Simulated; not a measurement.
# Ge2Mn2Sm, PBE: a self-consistent calculation at fixed positions

Program: an electronic-structure code (development build), plane waves with its own PAW datasets. The cell is a known structure type with other elements put in, at an estimated volume. It was generated, and needn't be a real material.

## Input

Lengths are in Å, energies in eV and positions fractional. Keys for the starting density, mixing and convergence are left out.

```yaml
crystal:
  lattice:
    - [0.0, 4.19362232, 0.0]
    - [4.19362232, 0.0, 0.0]
    - [2.09681166, 2.09681166, -4.92495313]
  atoms:
    - { symbol: Ge, position: [0.3664, 0.3664, 0.2672], spin: 0.0 }
    - { symbol: Ge, position: [0.6336, 0.6336, 0.7328], spin: 0.0 }
    - { symbol: Mn, position: [0.75, 0.25, 0.5], spin: 4.5 }
    - { symbol: Mn, position: [0.25, 0.75, 0.5], spin: 4.5 }
    - { symbol: Sm, position: [0.0, 0.0, 0.0], spin: 5.0 }
kpoints:
  mp_grid: { grid: [5, 5, 4], shift: [0.5, 0.5, 0.5] }
magnetization:
  spin_polarized: true
scf:
  occupations: { method: fermi_dirac }
hamiltonian:
  pseudopotentials: { kind: paw }
  xc: pbe
basis:
  ecutwfc: 420
```

## Result

- Free energy: -24634.0152 eV per cell, -4926.8030 eV per atom (its zero depends on the PAW datasets)
- Energy extrapolated to zero smearing: -24633.8479 eV per cell
- Valence electrons: 74
- k-points at the start of the run: 50 (the crystal's symmetry wasn't imposed)
- Spin: collinear
- Total spin moment of the cell: about 5.7 μB

Electrons near each atom are the smooth valence density's integral over a sphere (radii in Å: Ge 1.40, Mn 1.40, Sm 1.40). The spheres may overlap, only waves up to 11 Å⁻¹ are summed, and the values aren't ionic charges. The spin moments are the program's own, from other spheres that don't overlap.

| Atom | Electrons | Spin moment, μB |
|---|---|---|
| Ge 1 | 13.47 | -0.01 |
| Ge 2 | 13.47 | -0.01 |
| Mn 3 | 14.75 | 2.55 |
| Mn 4 | 14.75 | -2.57 |
| Sm 5 | 13.73 | 5.56 |

Long-wave Fourier components of the smooth valence density, as its integral over the cell times exp(-iG·r), in electrons:

| h k l | d, Å | Re | Im |
|---|---|---|---|
| 0 0 1 | 4.925 | -16.1 | 0.00 |
| 0 1 1 | 3.858 | -3.96 | -0.01 |
| 1 0 1 | 3.858 | -3.96 | 0.01 |
| 0 1 0 | 3.858 | -3.96 | 0.01 |
| 1 0 0 | 3.858 | -3.96 | -0.01 |
| 1 -1 0 | 2.965 | 7.20 | 0.00 |
| 1 1 1 | 2.965 | 7.20 | 0.00 |
| 0 1 2 | 2.585 | 21.8 | -0.01 |
| 1 0 2 | 2.585 | 21.8 | 0.01 |
| 0 1 -1 | 2.585 | 21.8 | 0.01 |
| 1 0 -1 | 2.585 | 21.8 | -0.01 |
| 1 1 2 | 2.540 | 23.9 | 0.00 |
| 1 -1 1 | 2.540 | 23.9 | 0.00 |
| 1 -1 -1 | 2.540 | 23.9 | 0.00 |

This state isn't known to be the ground state. An open f shell has many self-consistent states, and a run often ends in a higher one.
